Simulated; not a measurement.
# O12Ba4Y2Ru2, PBE: a self-consistent calculation at fixed positions

Program: an electronic-structure code (development build), plane waves with its own PAW datasets. The cell is a slab in vacuum. It was generated, and needn't be a real material.

## Input

Lengths are in Å, energies in eV and positions fractional. Keys for the starting density, mixing and convergence are left out.

```yaml
crystal:
  lattice:
    - [5.712073, 0.0, 0.0]
    - [2.985486, -4.986819, 0.0]
    - [0.0, 0.0, 25.44043025]
  atoms:
    - { symbol: O, position: [0.488278, 0.453826, 0.42612458] }
    - { symbol: O, position: [0.821598, 0.790085, 0.61494862] }
    - { symbol: O, position: [0.315734, 0.776037, 0.33984483] }
    - { symbol: O, position: [0.653713, 0.124389, 0.53195442] }
    - { symbol: O, position: [0.797975, 0.770914, 0.33938614] }
    - { symbol: O, position: [0.135839, 0.109612, 0.52888017] }
    - { symbol: O, position: [0.938916, 0.476613, 0.42889389] }
    - { symbol: O, position: [0.323056, 0.789043, 0.61513932] }
    - { symbol: O, position: [0.786913, 0.303413, 0.34071496] }
    - { symbol: O, position: [0.136464, 0.637673, 0.52442643] }
    - { symbol: O, position: [0.495878, 0.902633, 0.42820242] }
    - { symbol: O, position: [0.836677, 0.276437, 0.61350041] }
    - { symbol: Ba, position: [0.293502, 0.288848, 0.33411294] }
    - { symbol: Ba, position: [0.649039, 0.630909, 0.52642353] }
    - { symbol: Ba, position: [0.983949, 0.945942, 0.42769907] }
    - { symbol: Ba, position: [0.344163, 0.256944, 0.61738809] }
    - { symbol: "Y", position: [0.301994, 0.28318, 0.47649094] }
    - { symbol: "Y", position: [0.652916, 0.610333, 0.66588706] }
    - { symbol: Ru, position: [0.628564, 0.623663, 0.38618865] }
    - { symbol: Ru, position: [0.994792, 0.936183, 0.56876629] }
kpoints:
  mp_grid: { grid: [4, 4, 1], shift: [0.5, 0.0, 0.0] }
magnetization:
  spin_polarized: false
scf:
  occupations: { method: fermi_dirac }
hamiltonian:
  pseudopotentials: { kind: paw }
  xc: pbe
basis:
  ecutwfc: 420
```

## Result

- Free energy: -50073.0404 eV per cell, -2503.6520 eV per atom (its zero depends on the PAW datasets)
- Energy extrapolated to zero smearing: -50072.8052 eV per cell
- Valence electrons: 166
- k-points at the start of the run: 8
- Spin: not polarised

Electrons near each atom are the smooth valence density's integral over a sphere (radii in Å: O 0.95, Ba 1.40, Y 1.40, Ru 1.40). The spheres may overlap, only waves up to 11 Å⁻¹ are summed, and the values aren't ionic charges.

| Atom | Electrons |
|---|---|
| O 1 | 5.76 |
| O 2 | 5.68 |
| O 3 | 5.55 |
| O 4 | 5.71 |
| O 5 | 5.54 |
| O 6 | 5.75 |
| O 7 | 5.77 |
| O 8 | 5.70 |
| O 9 | 5.55 |
| O 10 | 5.75 |
| O 11 | 5.83 |
| O 12 | 5.67 |
| Ba 13 | 7.33 |
| Ba 14 | 7.44 |
| Ba 15 | 7.41 |
| Ba 16 | 7.41 |
| Y 17 | 9.35 |
| Y 18 | 9.18 |
| Ru 19 | 16.56 |
| Ru 20 | 16.10 |

Long-wave Fourier components of the smooth valence density, as its integral over the cell times exp(-iG·r), in electrons:

| h k l | d, Å | Re | Im |
|---|---|---|---|
| 0 0 1 | 25.440 | -130 | -8.65 |
| 0 0 2 | 12.720 | 50.3 | 6.97 |
| 0 0 3 | 8.480 | 17.8 | 4.68 |
| 0 0 4 | 6.360 | -38.9 | -15.2 |
| 0 0 5 | 5.088 | 21.5 | 14.5 |
| 1 1 0 | 5.012 | 4.45 | -13.8 |
| 0 1 0 | 4.987 | -5.04 | 14.1 |
| 1 1 1 | 4.917 | -8.85 | 12.2 |
| 1 1 -1 | 4.917 | -0.26 | 2.05 |
| 1 0 0 | 4.901 | -3.77 | 11.1 |
| 0 1 1 | 4.894 | 0.46 | -0.55 |
| 0 1 -1 | 4.894 | 0.60 | -18.2 |
| 1 0 1 | 4.812 | -0.27 | 1.71 |
| 1 0 -1 | 4.812 | 0.09 | -13.8 |

This state isn't known to be the ground state.
